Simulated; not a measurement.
# LaBi2O4Br, Hartree-Fock: a self-consistent calculation at fixed positions

Program: an electronic-structure code (development build), plane waves with its own PAW datasets. The cell is a known structure type with other elements put in, at an estimated volume. It was generated, and needn't be a real material.

## Input

Lengths are in Å, energies in eV and positions fractional. Keys for the starting density, mixing and convergence are left out.

```yaml
crystal:
  lattice:
    - [3.897645, 0.0, 0.0]
    - [0.0, 3.897645, 0.0]
    - [0.0, 0.0, 9.254979]
  atoms:
    - { symbol: La, position: [0.0, 0.0, 0.0] }
    - { symbol: Bi, position: [0.5, 0.5, 0.7293] }
    - { symbol: Bi, position: [0.5, 0.5, 0.2707] }
    - { symbol: O, position: [0.5, 0.0, 0.854] }
    - { symbol: O, position: [0.0, 0.5, 0.854] }
    - { symbol: O, position: [0.5, 0.0, 0.146] }
    - { symbol: O, position: [0.0, 0.5, 0.146] }
    - { symbol: Br, position: [0.0, 0.0, 0.5] }
kpoints:
  mp_grid: { grid: [3, 3, 1], shift: [0, 0, 0] }
magnetization:
  spin_polarized: false
scf:
  occupations: { method: fermi_dirac, width: 0.0453 }
hamiltonian:
  pseudopotentials: { kind: paw }
  xc: hf
basis:
  ecutwfc: 420
```

## Result

The hybrid ran on the mesh above. Its free energy and density were then corrected to a 5×5×2 mesh, by adding the change that a PBE run showed between the two meshes.

- Free energy: -35685.6654 eV per cell, -4460.7082 eV per atom (its zero depends on the PAW datasets)
- Valence electrons: 72
- k-points at the start of the run: 3
- Spin: not polarised

Electrons near each atom are the smooth valence density's integral over a sphere (radii in Å: La 1.40, Bi 1.40, O 0.95, Br 1.40). The spheres may overlap, only waves up to 11 Å⁻¹ are summed, and the values aren't ionic charges.

| Atom | Electrons |
|---|---|
| La 1 | 8.29 |
| Bi 2 | 12.51 |
| Bi 3 | 12.51 |
| O 4 | 5.87 |
| O 5 | 5.87 |
| O 6 | 5.87 |
| O 7 | 5.87 |
| Br 8 | 6.19 |

Long-wave Fourier components of the smooth valence density, as its integral over the cell times exp(-iG·r), in electrons:

| h k l | d, Å | Re | Im |
|---|---|---|---|
| 0 0 1 | 9.255 | 14.0 | 0.00 |
| 0 0 2 | 4.628 | -14.9 | 0.00 |
| 0 1 0 | 3.898 | -9.31 | 0.00 |
| 1 0 0 | 3.898 | -9.31 | 0.00 |
| 0 1 1 | 3.592 | 3.99 | 0.00 |
| 0 1 -1 | 3.592 | 3.99 | 0.00 |
| 1 0 1 | 3.592 | 3.99 | 0.00 |
| 1 0 -1 | 3.592 | 3.99 | 0.00 |
| 0 0 3 | 3.085 | -10.1 | 0.00 |
| 0 1 2 | 2.981 | 21.8 | 0.00 |
| 0 1 -2 | 2.981 | 21.8 | 0.00 |
| 1 0 2 | 2.981 | 21.8 | 0.00 |
| 1 0 -2 | 2.981 | 21.8 | 0.00 |
| 1 1 0 | 2.756 | 2.59 | 0.00 |

This state isn't known to be the ground state.
